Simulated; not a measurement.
# S2NdRb, a composed functional: a self-consistent calculation at fixed positions

Program: an electronic-structure code (development build), plane waves with its own PAW datasets. The cell is a known structure type with other elements put in, then strained and with its atoms displaced. It was generated, and needn't be a real material.

## Input

Lengths are in Å, energies in eV and positions fractional. Keys for the starting density, mixing and convergence are left out.

```yaml
crystal:
  lattice:
    - [2.122746, 3.669019, -0.05862]
    - [-2.14575, 3.6823, -0.004898]
    - [-0.090379, -2.517369, 7.762217]
  atoms:
    - { symbol: S, position: [0.139336, 0.228363, 0.685954] }
    - { symbol: S, position: [0.680779, 0.765393, 0.289452] }
    - { symbol: Nd, position: [0.453473, 0.559036, 0.494447] }
    - { symbol: Rb, position: [0.974133, 0.075489, 0.004916] }
kpoints:
  mp_grid: { grid: [5, 5, 3], shift: [0.0, 0.0, 0.5] }
magnetization:
  spin_polarized: false
scf:
  occupations: { method: fermi_dirac, width: 0.0245 }
  lower_state_search: standard
hamiltonian:
  pseudopotentials: { kind: paw }
  xc: { exchange: r2scan, correlation: pbesol }
basis:
  ecutwfc: 500
```

## Result

- Free energy: -12462.8768 eV per cell, -3115.7192 eV per atom (its zero depends on the PAW datasets)
- Energy extrapolated to zero smearing: -12462.8670 eV per cell
- Valence electrons: 35
- k-points at the start of the run: 38
- Spin: not polarised

Electrons near each atom are the smooth valence density's integral over a sphere (radii in Å: S 1.32, Nd 1.40, Rb 1.40). The spheres may overlap, only waves up to 11 Å⁻¹ are summed, and the values aren't ionic charges.

| Atom | Electrons |
|---|---|
| S 1 | 5.41 |
| S 2 | 5.40 |
| Nd 3 | 11.45 |
| Rb 4 | 7.49 |

Long-wave Fourier components of the smooth valence density, as its integral over the cell times exp(-iG·r), in electrons:

| h k l | d, Å | Re | Im |
|---|---|---|---|
| 0 0 1 | 7.738 | -7.85 | -0.94 |
| 0 0 2 | 3.869 | 7.78 | -0.69 |
| 0 1 0 | 3.663 | -2.00 | 0.57 |
| 1 1 -1 | 3.640 | -2.44 | -0.22 |
| 1 0 0 | 3.618 | -1.73 | -0.93 |
| 1 0 -1 | 3.539 | 6.47 | -0.27 |
| 0 1 -1 | 3.513 | 4.90 | -4.85 |
| 1 1 0 | 3.486 | 6.92 | -5.83 |
| 0 1 1 | 3.139 | 15.7 | -3.88 |
| 1 1 -2 | 3.130 | 15.9 | 0.15 |
| 1 0 1 | 3.066 | 14.6 | 5.77 |
| 1 0 -2 | 2.928 | 0.11 | 0.54 |
| 0 1 -2 | 2.876 | 0.55 | 0.74 |
| 1 1 1 | 2.858 | -0.38 | 0.66 |

This state isn't known to be the ground state.
